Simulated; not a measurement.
# O2Fe2Rb2, r2SCAN +U: a self-consistent calculation at fixed positions

Program: an electronic-structure code (development build), plane waves with its own PAW datasets. The cell is a known structure type with other elements put in, at an estimated volume. It was generated, and needn't be a real material.

## Input

Lengths are in Å, energies in eV and positions fractional. Keys for the starting density, mixing and convergence are left out.

```yaml
crystal:
  lattice:
    - [5.69240649, 0.0, 0.0]
    - [2.84620324, -4.93972382, 0.0]
    - [0.0, 0.0, -4.90787955]
  atoms:
    - { symbol: O, position: [0.8739, 0.2522, 0.75], spin: 0.0 }
    - { symbol: O, position: [0.1261, 0.7478, 0.25], spin: 0.0 }
    - { symbol: Fe, position: [0.0, 0.0, 0.0], spin: 4.0 }
    - { symbol: Fe, position: [0.0, 0.0, 0.5], spin: 4.0 }
    - { symbol: Rb, position: [0.3285, 0.343, 0.75], spin: 0.0 }
    - { symbol: Rb, position: [0.6715, 0.657, 0.25], spin: 0.0 }
kpoints:
  mp_grid: { grid: [4, 4, 4], shift: [0.0, 0.0, 0.0] }
magnetization:
  spin_polarized: true
scf:
  occupations: { method: fermi_dirac }
hamiltonian:
  pseudopotentials: { kind: paw }
  xc: r2scan
  hubbard:
    projectors: all-electron-ortho-atomic
    sites: [{ species: Fe, l: d, u: 3.44, j: 0.54 }]
basis:
  ecutwfc: 500
```

## Result

- Free energy: -16663.7691 eV per cell, -2777.2949 eV per atom (its zero depends on the PAW datasets)
- Energy extrapolated to zero smearing: -16663.7684 eV per cell
- Valence electrons: 62
- k-points at the start of the run: 36 (the crystal's symmetry wasn't imposed)
- Spin: collinear
- Total spin moment of the cell: about 0.0 μB

Electrons near each atom are the smooth valence density's integral over a sphere (radii in Å: O 0.95, Fe 1.40, Rb 1.40). The spheres may overlap, only waves up to 11 Å⁻¹ are summed, and the values aren't ionic charges. The spin moments are the program's own, from other spheres that don't overlap.

| Atom | Electrons | Spin moment, μB |
|---|---|---|
| O 1 | 5.83 | 0.00 |
| O 2 | 5.83 | 0.00 |
| Fe 3 | 16.60 | 2.47 |
| Fe 4 | 16.60 | -2.47 |
| Rb 5 | 7.48 | 0.00 |
| Rb 6 | 7.48 | 0.00 |

Long-wave Fourier components of the smooth valence density, as its integral over the cell times exp(-iG·r), in electrons:

| h k l | d, Å | Re | Im |
|---|---|---|---|
| 0 1 0 | 4.940 | 20.4 | 0.00 |
| 1 0 0 | 4.932 | 29.5 | 0.00 |
| 1 1 0 | 4.932 | 29.5 | 0.00 |
| 0 1 1 | 3.482 | 18.0 | 0.00 |
| 0 1 -1 | 3.482 | -18.0 | 0.00 |
| 1 0 1 | 3.479 | 1.72 | 0.00 |
| 1 0 -1 | 3.479 | -1.74 | 0.00 |
| 1 1 1 | 3.479 | -1.72 | 0.00 |
| 1 1 -1 | 3.479 | 1.74 | 0.00 |
| 1 -1 0 | 2.850 | 23.5 | 0.00 |
| 1 2 0 | 2.850 | 23.5 | 0.00 |
| 2 1 0 | 2.846 | 38.4 | 0.00 |
| 0 2 0 | 2.470 | 9.92 | 0.00 |
| 2 0 0 | 2.466 | 16.4 | 0.00 |

This state isn't known to be the ground state.
